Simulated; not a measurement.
# IrCe2In8, PBE: a self-consistent calculation at fixed positions

Program: an electronic-structure code (development build), plane waves with its own PAW datasets. The cell matches entry 4000238 of the Crystallography Open Database, at 1.007 times its volume per atom.

## Input

Lengths are in Å, energies in eV and positions fractional. Keys for the starting density, mixing and convergence are left out.

```yaml
crystal:
  lattice:
    - [4.681693, 0.0, 0.0]
    - [0.0, 4.681693, 0.0]
    - [0.0, 0.0, 12.222918]
  atoms:
    - { symbol: Ir, position: [0.0, 0.0, 0.5] }
    - { symbol: Ce, position: [0.0, 0.0, 0.80602] }
    - { symbol: Ce, position: [0.0, 0.0, 0.19398] }
    - { symbol: In, position: [0.5, 0.0, 0.0] }
    - { symbol: In, position: [0.0, 0.5, 0.0] }
    - { symbol: In, position: [0.0, 0.5, 0.61993] }
    - { symbol: In, position: [0.5, 0.0, 0.61993] }
    - { symbol: In, position: [0.0, 0.5, 0.38007] }
    - { symbol: In, position: [0.5, 0.0, 0.38007] }
    - { symbol: In, position: [0.5, 0.5, 0.80562] }
    - { symbol: In, position: [0.5, 0.5, 0.19438] }
kpoints:
  mp_grid: { grid: [4, 4, 2], shift: [0.5, 0.5, 0.0] }
magnetization:
  spin_polarized: false
scf:
  occupations: { method: fermi_dirac }
  lower_state_search: "off"
hamiltonian:
  pseudopotentials: { kind: paw }
  xc: pbe
basis:
  ecutwfc: 420
```

## Result

- Free energy: -69873.7446 eV per cell, -6352.1586 eV per atom (its zero depends on the PAW datasets)
- Energy extrapolated to zero smearing: -69873.4986 eV per cell
- Valence electrons: 145
- k-points at the start of the run: 6
- Spin: not polarised

Electrons near each atom are the smooth valence density's integral over a sphere (radii in Å: Ir 1.40, Ce 1.40, In 1.40). The spheres may overlap, only waves up to 11 Å⁻¹ are summed, and the values aren't ionic charges.

| Atom | Electrons |
|---|---|
| Ir 1 | 16.01 |
| Ce 2 | 9.37 |
| Ce 3 | 9.37 |
| In 4 | 11.46 |
| In 5 | 11.46 |
| In 6 | 11.55 |
| In 7 | 11.55 |
| In 8 | 11.55 |
| In 9 | 11.55 |
| In 10 | 11.48 |
| In 11 | 11.48 |

Long-wave Fourier components of the smooth valence density, as its integral over the cell times exp(-iG·r), in electrons:

| h k l | d, Å | Re | Im |
|---|---|---|---|
| 0 0 1 | 12.223 | -11.6 | 0.00 |
| 0 0 2 | 6.112 | 8.75 | 0.00 |
| 0 1 0 | 4.682 | 9.08 | 0.00 |
| 1 0 0 | 4.682 | 9.08 | 0.00 |
| 0 1 1 | 4.372 | -14.8 | 0.00 |
| 0 1 -1 | 4.372 | -14.8 | 0.00 |
| 1 0 1 | 4.372 | -14.8 | 0.00 |
| 1 0 -1 | 4.372 | -14.8 | 0.00 |
| 0 0 3 | 4.074 | 1.78 | 0.00 |
| 0 1 2 | 3.716 | 16.2 | 0.00 |
| 0 1 -2 | 3.716 | 16.2 | 0.00 |
| 1 0 2 | 3.716 | 16.2 | 0.00 |
| 1 0 -2 | 3.716 | 16.2 | 0.00 |
| 1 1 0 | 3.311 | -11.4 | 0.00 |

This state isn't known to be the ground state.
